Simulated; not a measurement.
# La2Os4, r2SCAN: a self-consistent calculation at fixed positions

Program: an electronic-structure code (development build), plane waves with its own PAW datasets. The cell matches entry 1537657 of the Crystallography Open Database, at 1.049 times its volume per atom.

## Input

Lengths are in Å, energies in eV and positions fractional. Keys for the starting density, mixing and convergence are left out.

```yaml
crystal:
  lattice:
    - [0.0, 3.933787, 3.933787]
    - [3.933787, 0.0, 3.933787]
    - [3.933787, 3.933787, 0.0]
  atoms:
    - { symbol: La, position: [0.0, 0.0, 0.0] }
    - { symbol: La, position: [0.25, 0.25, 0.25] }
    - { symbol: Os, position: [0.625, 0.625, 0.625] }
    - { symbol: Os, position: [0.125, 0.625, 0.625] }
    - { symbol: Os, position: [0.625, 0.625, 0.125] }
    - { symbol: Os, position: [0.625, 0.125, 0.625] }
kpoints:
  mp_grid: { grid: [4, 4, 4], shift: [0.0, 0.0, 0.0] }
magnetization:
  spin_polarized: false
scf:
  occupations: { method: methfessel_paxton, width: 0.1234 }
  lower_state_search: "off"
hamiltonian:
  pseudopotentials: { kind: paw }
  xc: r2scan
basis:
  ecutwfc: 500
```

## Result

- Free energy: -58119.8549 eV per cell, -9686.6425 eV per atom (its zero depends on the PAW datasets)
- Energy extrapolated to zero smearing: -58119.8547 eV per cell
- Valence electrons: 86
- k-points at the start of the run: 8
- Spin: not polarised

Electrons near each atom are the smooth valence density's integral over a sphere (radii in Å: La 1.40, Os 1.40). The spheres may overlap, only waves up to 11 Å⁻¹ are summed, and the values aren't ionic charges.

| Atom | Electrons |
|---|---|
| La 1 | 8.31 |
| La 2 | 8.31 |
| Os 3 | 14.80 |
| Os 4 | 14.80 |
| Os 5 | 14.80 |
| Os 6 | 14.80 |

Long-wave Fourier components of the smooth valence density, as its integral over the cell times exp(-iG·r), in electrons:

| h k l | d, Å | Re | Im |
|---|---|---|---|
| 0 0 1 | 4.542 | -10.7 | 10.7 |
| 0 1 0 | 4.542 | -10.7 | 10.7 |
| 1 0 0 | 4.542 | -10.7 | 10.7 |
| 1 1 1 | 4.542 | -10.7 | -10.7 |
| 0 1 -1 | 2.782 | 6.74 | 0.00 |
| 1 0 -1 | 2.782 | 6.74 | 0.00 |
| 1 1 2 | 2.782 | 6.74 | 0.00 |
| 1 2 1 | 2.782 | 6.74 | 0.00 |
| 1 -1 0 | 2.782 | 6.74 | 0.00 |
| 2 1 1 | 2.782 | 6.74 | 0.00 |
| 0 1 2 | 2.372 | 12.0 | 12.0 |
| 0 2 1 | 2.372 | 12.0 | 12.0 |
| 1 0 2 | 2.372 | 12.0 | 12.0 |
| 1 1 -1 | 2.372 | 12.0 | -12.0 |

This state isn't known to be the ground state.
